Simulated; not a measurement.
# NbH2, PBE with spin-orbit coupling: a self-consistent calculation at fixed positions

Program: an electronic-structure code (development build), plane waves with its own PAW datasets. The cell is strained, with displaced atoms. It was generated, and needn't be a real material.

## Input

Lengths are in Å, energies in eV and positions fractional. Keys for the starting density, mixing and convergence are left out.

```yaml
crystal:
  lattice:
    - [0.000941, 2.282843, 2.293932]
    - [2.273165, 0.00746, 2.287413]
    - [2.26907, 2.272229, 0.011555]
  atoms:
    - { symbol: Nb, position: [0.948105, 0.024071, 0.978023], spin: 1, spin_axis: [0.70661, 0.70759, 0.0036] }
    - { symbol: H, position: [0.232675, 0.188686, 0.317074] }
    - { symbol: H, position: [0.647149, 0.765841, 0.744602] }
kpoints:
  mp_grid: { grid: [7, 7, 7], shift: [0.0, 0.0, 0.0] }
magnetization:
  noncollinear: true
  spin_orbit: true
scf:
  occupations: { method: fermi_dirac, width: 0.0851 }
hamiltonian:
  pseudopotentials: { kind: paw_fr }
  xc: pbe
basis:
  ecutwfc: 420
```

## Result

- Free energy: -4585.4594 eV per cell, -1528.4865 eV per atom (its zero depends on the PAW datasets)
- Energy extrapolated to zero smearing: -4585.4474 eV per cell
- Valence electrons: 15
- k-points at the start of the run: 343
- Spin: spinor wavefunctions, with every site's spin moment under 0.01 μB

Electrons near each atom are the smooth valence density's integral over a sphere (radii in Å: Nb 1.40, H 0.66). The spheres may overlap, only waves up to 11 Å⁻¹ are summed, and the values aren't ionic charges.

| Atom | Electrons |
|---|---|
| Nb 1 | 11.56 |
| H 2 | 0.78 |
| H 3 | 0.76 |

Long-wave Fourier components of the smooth valence density, as its integral over the cell times exp(-iG·r), in electrons:

| h k l | d, Å | Re | Im |
|---|---|---|---|
| 1 1 1 | 2.636 | 5.79 | 1.88 |
| 1 0 0 | 2.635 | 5.14 | 1.71 |
| 0 1 0 | 2.625 | 5.96 | -0.84 |
| 0 0 1 | 2.619 | 5.36 | 0.85 |
| 1 1 0 | 2.285 | 3.72 | 0.27 |
| 1 0 1 | 2.274 | 3.27 | 1.94 |
| 0 1 1 | 2.271 | 3.60 | 0.00 |
| 2 1 1 | 1.618 | 2.26 | 1.73 |
| 1 2 1 | 1.612 | 2.81 | 0.66 |
| 1 0 -1 | 1.609 | 2.72 | 0.79 |
| 1 -1 0 | 1.608 | 2.54 | 1.15 |
| 1 1 2 | 1.606 | 2.58 | 1.03 |
| 0 1 -1 | 1.605 | 2.68 | -0.42 |
| 2 2 1 | 1.380 | 1.08 | 0.51 |

This state isn't known to be the ground state.
